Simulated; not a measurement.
# CdBN2, a composed functional: a self-consistent calculation at fixed positions

Program: an electronic-structure code (development build), plane waves with its own PAW datasets. The cell is a known structure type with other elements put in, at an estimated volume. It was generated, and needn't be a real material.

## Input

Lengths are in Å, energies in eV and positions fractional. Keys for the starting density, mixing and convergence are left out.

```yaml
crystal:
  lattice:
    - [3.55722, 0.0, 0.0]
    - [-1.77861, 3.080647, 0.0]
    - [0.0, -2.053762, 4.886866]
  atoms:
    - { symbol: Cd, position: [0.0, 0.0, 0.0] }
    - { symbol: B, position: [0.5, 0.0, 0.5] }
    - { symbol: "N", position: [0.4175, 0.835, 0.2525] }
    - { symbol: "N", position: [0.5825, 0.165, 0.7475] }
kpoints:
  mp_grid: { grid: [6, 6, 4], shift: [0.0, 0.5, 0.5] }
magnetization:
  spin_polarized: false
scf:
  occupations: { method: fermi_dirac, width: 0.0329 }
  lower_state_search: "off"
hamiltonian:
  pseudopotentials: { kind: paw }
  xc: { exchange: r2scan, correlation: pbe }
basis:
  ecutwfc: 500
```

## Result

- Free energy: -9192.7606 eV per cell, -2298.1902 eV per atom (its zero depends on the PAW datasets)
- Energy extrapolated to zero smearing: -9192.7581 eV per cell
- Valence electrons: 33
- k-points at the start of the run: 42
- Spin: not polarised

Electrons near each atom are the smooth valence density's integral over a sphere (radii in Å: Cd 1.40, B 1.15, N 1.02). The spheres may overlap, only waves up to 11 Å⁻¹ are summed, and the values aren't ionic charges.

| Atom | Electrons |
|---|---|
| Cd 1 | 18.58 |
| B 2 | 5.36 |
| N 3 | 5.20 |
| N 4 | 5.20 |

Long-wave Fourier components of the smooth valence density, as its integral over the cell times exp(-iG·r), in electrons:

| h k l | d, Å | Re | Im |
|---|---|---|---|
| 0 0 1 | 4.887 | 14.6 | 0.00 |
| 0 1 -1 | 3.015 | 6.07 | 0.00 |
| 1 0 0 | 3.015 | 6.07 | 0.00 |
| 1 -1 0 | 3.015 | 6.07 | 0.00 |
| 1 0 -1 | 2.840 | 17.5 | 0.00 |
| 1 -1 1 | 2.840 | 17.5 | 0.00 |
| 0 1 0 | 2.840 | 17.5 | 0.00 |
| 0 0 2 | 2.443 | 6.74 | 0.00 |
| 0 1 -2 | 2.358 | 9.39 | 0.00 |
| 1 0 1 | 2.358 | 9.39 | 0.00 |
| 1 -1 -1 | 2.358 | 9.39 | 0.00 |
| 0 1 1 | 2.124 | 13.3 | 0.00 |
| 1 0 -2 | 2.124 | 13.3 | 0.00 |
| 1 -1 2 | 2.124 | 13.3 | 0.00 |

This state isn't known to be the ground state.
